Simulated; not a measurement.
# Cs2Eu2Cl6, PBE: a self-consistent calculation at fixed positions

Program: an electronic-structure code (development build), plane waves with its own PAW datasets. The cell is strained, with displaced atoms. It was generated, and needn't be a real material.

## Input

Lengths are in Å, energies in eV and positions fractional. Keys for the starting density, mixing and convergence are left out.

```yaml
crystal:
  lattice:
    - [11.398431, 0.131932, -0.044362]
    - [0.065966, 5.684066, 0.045888]
    - [-0.022304, 0.046143, 5.691226]
  atoms:
    - { symbol: Cs, position: [0.99658, 0.001649, 0.964213] }
    - { symbol: Cs, position: [0.50193, 0.021254, 0.978767] }
    - { symbol: Eu, position: [0.232304, 0.499874, 0.559576] }
    - { symbol: Eu, position: [0.740081, 0.488609, 0.531747] }
    - { symbol: Cl, position: [0.267513, 0.512968, 0.041616] }
    - { symbol: Cl, position: [0.741297, 0.527825, 0.957547] }
    - { symbol: Cl, position: [0.995775, 0.457698, 0.483347] }
    - { symbol: Cl, position: [0.482608, 0.531864, 0.479431] }
    - { symbol: Cl, position: [0.246393, 0.018119, 0.513896] }
    - { symbol: Cl, position: [0.775971, 0.945405, 0.535679] }
kpoints:
  mp_grid: { grid: [2, 3, 3], shift: [0.0, 0.5, 0.5] }
magnetization:
  spin_polarized: true
scf:
  occupations: { method: fermi_dirac, width: 0.0363 }
hamiltonian:
  pseudopotentials: { kind: paw }
  xc: pbe
basis:
  ecutwfc: 420
```

## Result

- Free energy: -35373.0743 eV per cell, -3537.3074 eV per atom (its zero depends on the PAW datasets)
- Energy extrapolated to zero smearing: -35373.0743 eV per cell
- Valence electrons: 94
- k-points at the start of the run: 10
- Spin: collinear
- Total spin moment of the cell: about 14.0 μB

Electrons near each atom are the smooth valence density's integral over a sphere (radii in Å: Cs 1.40, Eu 1.40, Cl 1.28). The spheres may overlap, only waves up to 11 Å⁻¹ are summed, and the values aren't ionic charges. The spin moments are the program's own, from other spheres that don't overlap.

| Atom | Electrons | Spin moment, μB |
|---|---|---|
| Cs 1 | 6.67 | 0.00 |
| Cs 2 | 6.67 | 0.00 |
| Eu 3 | 14.84 | 6.79 |
| Eu 4 | 14.93 | 6.68 |
| Cl 5 | 6.23 | -0.01 |
| Cl 6 | 6.30 | -0.01 |
| Cl 7 | 6.24 | -0.01 |
| Cl 8 | 6.22 | -0.01 |
| Cl 9 | 6.23 | -0.01 |
| Cl 10 | 6.25 | -0.01 |

Long-wave Fourier components of the smooth valence density, as its integral over the cell times exp(-iG·r), in electrons:

| h k l | d, Å | Re | Im |
|---|---|---|---|
| 1 0 0 | 11.396 | 0.94 | -0.32 |
| 2 0 0 | 5.698 | -26.4 | -0.78 |
| 0 0 1 | 5.691 | -26.4 | 10.6 |
| 0 1 0 | 5.682 | -27.2 | 0.56 |
| 1 1 0 | 5.133 | -0.56 | -1.37 |
| 1 0 -1 | 5.108 | -1.03 | -1.20 |
| 1 0 1 | 5.075 | -4.26 | 1.44 |
| 1 -1 0 | 5.039 | 3.37 | 1.96 |
| 2 1 0 | 4.071 | 23.2 | 1.28 |
| 0 1 1 | 4.054 | 22.8 | -1.94 |
| 2 0 -1 | 4.043 | 20.8 | 9.61 |
| 2 0 1 | 4.010 | 23.7 | -5.74 |
| 0 1 -1 | 3.989 | 22.9 | 3.24 |
| 2 -1 0 | 3.978 | 24.5 | 6.02 |

This state isn't known to be the ground state.
